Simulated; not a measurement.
# Si6FeNb, r2SCAN: a self-consistent calculation at fixed positions

Program: an electronic-structure code (development build), plane waves with its own PAW datasets. The cell is a known structure type with other elements put in, at an estimated volume. It was generated, and needn't be a real material.

## Input

Lengths are in Å, energies in eV and positions fractional. Keys for the starting density, mixing and convergence are left out.

```yaml
crystal:
  lattice:
    - [2.950464, 5.110349, 0.0]
    - [-2.950464, 5.110349, 0.0]
    - [0.0, -3.406899, 5.158176]
  atoms:
    - { symbol: Si, position: [0.3557, 0.1713, 0.2649] }
    - { symbol: Si, position: [0.7379, 0.3557, 0.2649] }
    - { symbol: Si, position: [0.1713, 0.7379, 0.2649] }
    - { symbol: Si, position: [0.6443, 0.8287, 0.7351] }
    - { symbol: Si, position: [0.2621, 0.6443, 0.7351] }
    - { symbol: Si, position: [0.8287, 0.2621, 0.7351] }
    - { symbol: Fe, position: [0.0, 0.0, 0.0] }
    - { symbol: Nb, position: [0.5, 0.5, 0.5] }
kpoints:
  mp_grid: { grid: [4, 4, 4], shift: [0.0, 0.0, 0.5] }
magnetization:
  spin_polarized: false
scf:
  occupations: { method: fermi_dirac }
  lower_state_search: "off"
hamiltonian:
  pseudopotentials: { kind: paw }
  xc: r2scan
basis:
  ecutwfc: 500
```

## Result

- Free energy: -12871.9228 eV per cell, -1608.9903 eV per atom (its zero depends on the PAW datasets)
- Energy extrapolated to zero smearing: -12871.8638 eV per cell
- Valence electrons: 53
- k-points at the start of the run: 12
- Spin: not polarised

Electrons near each atom are the smooth valence density's integral over a sphere (radii in Å: Si 1.40, Fe 1.40, Nb 1.40). The spheres may overlap, only waves up to 11 Å⁻¹ are summed, and the values aren't ionic charges.

| Atom | Electrons |
|---|---|
| Si 1 | 3.59 |
| Si 2 | 3.59 |
| Si 3 | 3.59 |
| Si 4 | 3.59 |
| Si 5 | 3.59 |
| Si 6 | 3.59 |
| Fe 7 | 16.39 |
| Nb 8 | 13.57 |

Long-wave Fourier components of the smooth valence density, as its integral over the cell times exp(-iG·r), in electrons:

| h k l | d, Å | Re | Im |
|---|---|---|---|
| 0 0 1 | 5.158 | 2.36 | 0.00 |
| 1 1 -1 | 4.853 | 2.81 | 0.00 |
| 0 1 0 | 4.853 | 2.81 | 0.00 |
| 1 0 0 | 4.853 | 2.81 | 0.00 |
| 0 1 -1 | 4.264 | 26.0 | 0.00 |
| 1 1 0 | 4.264 | 26.0 | 0.00 |
| 1 0 -1 | 4.264 | 26.0 | 0.00 |
| 0 1 1 | 3.084 | 17.6 | 0.00 |
| 1 0 1 | 3.084 | 17.6 | 0.00 |
| 1 1 -2 | 3.084 | 17.6 | 0.00 |
| 1 2 -1 | 2.950 | 16.0 | 0.00 |
| 2 1 -1 | 2.950 | 16.0 | 0.00 |
| 1 -1 0 | 2.950 | 16.0 | 0.00 |
| 0 1 -2 | 2.647 | 4.72 | 0.00 |

This state isn't known to be the ground state.
